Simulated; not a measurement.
# V2P2, r2SCAN: a self-consistent calculation at fixed positions

Program: an electronic-structure code (development build), plane waves with its own PAW datasets. The cell is a known structure type with other elements put in, at an estimated volume. It was generated, and needn't be a real material.

## Input

Lengths are in Å, energies in eV and positions fractional. Keys for the starting density, mixing and convergence are left out.

```yaml
crystal:
  lattice:
    - [2.78876932, 2.78876932, 0.0]
    - [-2.78876932, 2.78876932, 0.0]
    - [0.0, 0.0, 5.57753864]
  atoms:
    - { symbol: V, position: [0.0, 0.0, 0.0], spin: 2.0 }
    - { symbol: V, position: [0.5, 0.5, 0.5], spin: 2.0 }
    - { symbol: P, position: [0.5, 0.0, 0.25] }
    - { symbol: P, position: [0.0, 0.5, 0.75] }
kpoints:
  mp_grid: { grid: [5, 5, 3], shift: [0.0, 0.0, 0.5] }
magnetization:
  spin_polarized: true
scf:
  occupations: { method: fermi_dirac, width: 0.0205 }
hamiltonian:
  pseudopotentials: { kind: paw }
  xc: r2scan
basis:
  ecutwfc: 500
```

## Result

- Free energy: -7353.6203 eV per cell, -1838.4051 eV per atom (its zero depends on the PAW datasets)
- Energy extrapolated to zero smearing: -7353.6203 eV per cell
- Valence electrons: 36
- k-points at the start of the run: 12
- Spin: collinear
- Total spin moment of the cell: about 4.0 μB

Electrons near each atom are the smooth valence density's integral over a sphere (radii in Å: V 1.40, P 1.39). The spheres may overlap, only waves up to 11 Å⁻¹ are summed, and the values aren't ionic charges. The spin moments are the program's own, from other spheres that don't overlap.

| Atom | Electrons | Spin moment, μB |
|---|---|---|
| V 1 | 12.07 | 1.88 |
| V 2 | 12.07 | 1.88 |
| P 3 | 4.73 | -0.19 |
| P 4 | 4.73 | -0.19 |

Long-wave Fourier components of the smooth valence density, as the integral over the cell of the density times exp(-iG·r), in electrons:

| h k l | d, Å | Re | Im |
|---|---|---|---|
| 0 1 1 | 3.220 | 17.4 | -4.31 |
| 0 1 -1 | 3.220 | 17.4 | 4.31 |
| 1 0 1 | 3.220 | 17.4 | 4.31 |
| 1 0 -1 | 3.220 | 17.4 | -4.31 |
| 0 0 2 | 2.789 | 12.8 | 0.00 |
| 1 1 0 | 2.789 | 12.8 | 0.00 |
| 1 -1 0 | 2.789 | 12.8 | 0.00 |
| 0 2 0 | 1.972 | 11.9 | 0.00 |
| 1 1 2 | 1.972 | 11.9 | 0.00 |
| 1 1 -2 | 1.972 | 11.9 | 0.00 |
| 1 -1 2 | 1.972 | 11.9 | 0.00 |
| 1 -1 -2 | 1.972 | 11.9 | 0.00 |
| 2 0 0 | 1.972 | 11.9 | 0.00 |
| 0 1 3 | 1.682 | 9.11 | -0.30 |

This state isn't known to be the ground state.
